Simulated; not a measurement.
# Pr2Ti2S2O5, PBE: a self-consistent calculation at fixed positions

Program: an electronic-structure code (development build), plane waves with its own PAW datasets. The cell matches entry 7110442 of the Crystallography Open Database, at 0.984 times its volume per atom.

## Input

Lengths are in Å, energies in eV and positions fractional. Keys for the starting density, mixing and convergence are left out.

```yaml
crystal:
  lattice:
    - [0.0, 3.850154, 0.0]
    - [3.850154, 0.0, 0.0]
    - [1.925077, 1.925077, -11.455974]
  atoms:
    - { symbol: Pr, position: [0.33434, 0.33434, 0.33132] }
    - { symbol: Pr, position: [0.66566, 0.66566, 0.66868] }
    - { symbol: Ti, position: [0.07796, 0.07796, 0.84408] }
    - { symbol: Ti, position: [0.92204, 0.92204, 0.15592] }
    - { symbol: S, position: [0.20301, 0.20301, 0.59398] }
    - { symbol: S, position: [0.79699, 0.79699, 0.40602] }
    - { symbol: O, position: [0.5967, 0.0967, 0.8066] }
    - { symbol: O, position: [0.0967, 0.5967, 0.8066] }
    - { symbol: O, position: [0.4033, 0.9033, 0.1934] }
    - { symbol: O, position: [0.9033, 0.4033, 0.1934] }
    - { symbol: O, position: [0.0, 0.0, 0.0] }
kpoints:
  mp_grid: { grid: [5, 5, 2], shift: [0.5, 0.5, 0.5] }
magnetization:
  spin_polarized: false
scf:
  occupations: { method: fermi_dirac }
  lower_state_search: "off"
hamiltonian:
  pseudopotentials: { kind: paw }
  xc: pbe
basis:
  ecutwfc: 420
```

## Result

- Free energy: -23527.9606 eV per cell, -2138.9055 eV per atom (its zero depends on the PAW datasets)
- Energy extrapolated to zero smearing: -23527.4945 eV per cell
- Valence electrons: 92
- k-points at the start of the run: 15
- Spin: not polarised

Electrons near each atom are the smooth valence density's integral over a sphere (radii in Å: Pr 1.40, Ti 1.40, S 1.32, O 0.95). The spheres may overlap, only waves up to 11 Å⁻¹ are summed, and the values aren't ionic charges.

| Atom | Electrons |
|---|---|
| Pr 1 | 10.44 |
| Pr 2 | 10.44 |
| Ti 3 | 11.96 |
| Ti 4 | 11.96 |
| S 5 | 5.45 |
| S 6 | 5.45 |
| O 7 | 5.72 |
| O 8 | 5.72 |
| O 9 | 5.72 |
| O 10 | 5.72 |
| O 11 | 5.77 |

Long-wave Fourier components of the smooth valence density, as its integral over the cell times exp(-iG·r), in electrons:

| h k l | d, Å | Re | Im |
|---|---|---|---|
| 0 0 1 | 11.456 | 5.57 | 0.00 |
| 0 0 2 | 5.728 | -25.6 | 0.00 |
| 0 0 3 | 3.819 | -12.7 | 0.00 |
| 0 1 0 | 3.797 | 14.5 | 0.00 |
| 0 1 1 | 3.797 | 14.5 | 0.00 |
| 1 0 0 | 3.797 | 14.5 | 0.00 |
| 1 0 1 | 3.797 | 14.5 | 0.00 |
| 0 1 2 | 3.438 | 14.6 | 0.00 |
| 0 1 -1 | 3.438 | 14.6 | 0.00 |
| 1 0 2 | 3.438 | 14.6 | 0.00 |
| 1 0 -1 | 3.438 | 14.6 | 0.00 |
| 0 1 3 | 2.948 | -6.42 | 0.00 |
| 0 1 -2 | 2.948 | -6.42 | 0.00 |
| 1 0 3 | 2.948 | -6.42 | 0.00 |

This state isn't known to be the ground state.
